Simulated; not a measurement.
# Sb2Cl8K2, PBE: a self-consistent calculation at fixed positions

Program: an electronic-structure code (development build), plane waves with its own PAW datasets. The cell is a known structure type with other elements put in, then strained and with its atoms displaced. It was generated, and needn't be a real material.

## Input

Lengths are in Å, energies in eV and positions fractional. Keys for the starting density, mixing and convergence are left out.

```yaml
crystal:
  lattice:
    - [0.265783, 6.970431, 0.070192]
    - [7.012104, 0.265783, -0.045223]
    - [3.689228, 3.540057, -7.914062]
  atoms:
    - { symbol: Sb, position: [0.365319, 0.135881, 0.769361] }
    - { symbol: Sb, position: [0.638371, 0.895512, 0.224757] }
    - { symbol: Cl, position: [0.708674, 0.363319, 0.580158] }
    - { symbol: Cl, position: [0.862446, 0.687917, 0.079208] }
    - { symbol: Cl, position: [0.198767, 0.054098, 0.572437] }
    - { symbol: Cl, position: [0.567585, 0.216879, 0.059076] }
    - { symbol: Cl, position: [0.260992, 0.652716, 0.426682] }
    - { symbol: Cl, position: [0.131525, 0.277497, 0.91924] }
    - { symbol: Cl, position: [0.790789, 0.951582, 0.435561] }
    - { symbol: Cl, position: [0.461521, 0.789297, 0.921688] }
    - { symbol: K, position: [0.909326, 0.589514, 0.749203] }
    - { symbol: K, position: [0.121062, 0.401701, 0.234047] }
kpoints:
  mp_grid: { grid: [3, 3, 3], shift: [0.0, 0.5, 0.5] }
magnetization:
  spin_polarized: false
scf:
  occupations: { method: fermi_dirac }
  lower_state_search: "off"
hamiltonian:
  pseudopotentials: { kind: paw }
  xc: pbe
basis:
  ecutwfc: 420
```

## Result

- Free energy: -24692.9766 eV per cell, -2057.7480 eV per atom (its zero depends on the PAW datasets)
- Energy extrapolated to zero smearing: -24692.9765 eV per cell
- Valence electrons: 104
- k-points at the start of the run: 14
- Spin: not polarised

Electrons near each atom are the smooth valence density's integral over a sphere (radii in Å: Sb 1.40, Cl 1.28, K 1.40). The spheres may overlap, only waves up to 11 Å⁻¹ are summed, and the values aren't ionic charges.

| Atom | Electrons |
|---|---|
| Sb 1 | 13.05 |
| Sb 2 | 12.87 |
| Cl 3 | 6.19 |
| Cl 4 | 6.23 |
| Cl 5 | 6.15 |
| Cl 6 | 6.28 |
| Cl 7 | 6.15 |
| Cl 8 | 6.37 |
| Cl 9 | 6.14 |
| Cl 10 | 6.22 |
| K 11 | 7.83 |
| K 12 | 7.81 |

Long-wave Fourier components of the smooth valence density, as its integral over the cell times exp(-iG·r), in electrons:

| h k l | d, Å | Re | Im |
|---|---|---|---|
| 0 0 1 | 7.925 | 3.94 | 1.43 |
| 0 1 1 | 6.434 | 13.2 | -2.33 |
| 1 0 0 | 6.417 | -6.76 | 0.16 |
| 0 1 0 | 6.368 | 9.50 | -2.25 |
| 1 0 1 | 6.320 | 8.60 | 0.77 |
| 1 1 1 | 5.131 | -2.46 | -1.31 |
| 1 -1 0 | 4.755 | -4.25 | -0.29 |
| 1 1 0 | 4.317 | -33.8 | 2.36 |
| 1 1 2 | 4.297 | 34.5 | -0.86 |
| 1 0 -1 | 4.249 | -18.2 | 1.27 |
| 0 1 2 | 4.245 | -6.81 | 2.97 |
| 0 1 -1 | 4.188 | -14.9 | 0.00 |
| 1 0 2 | 4.166 | 15.2 | 0.93 |
| 1 -1 -1 | 4.120 | -31.8 | -0.16 |

This state isn't known to be the ground state.
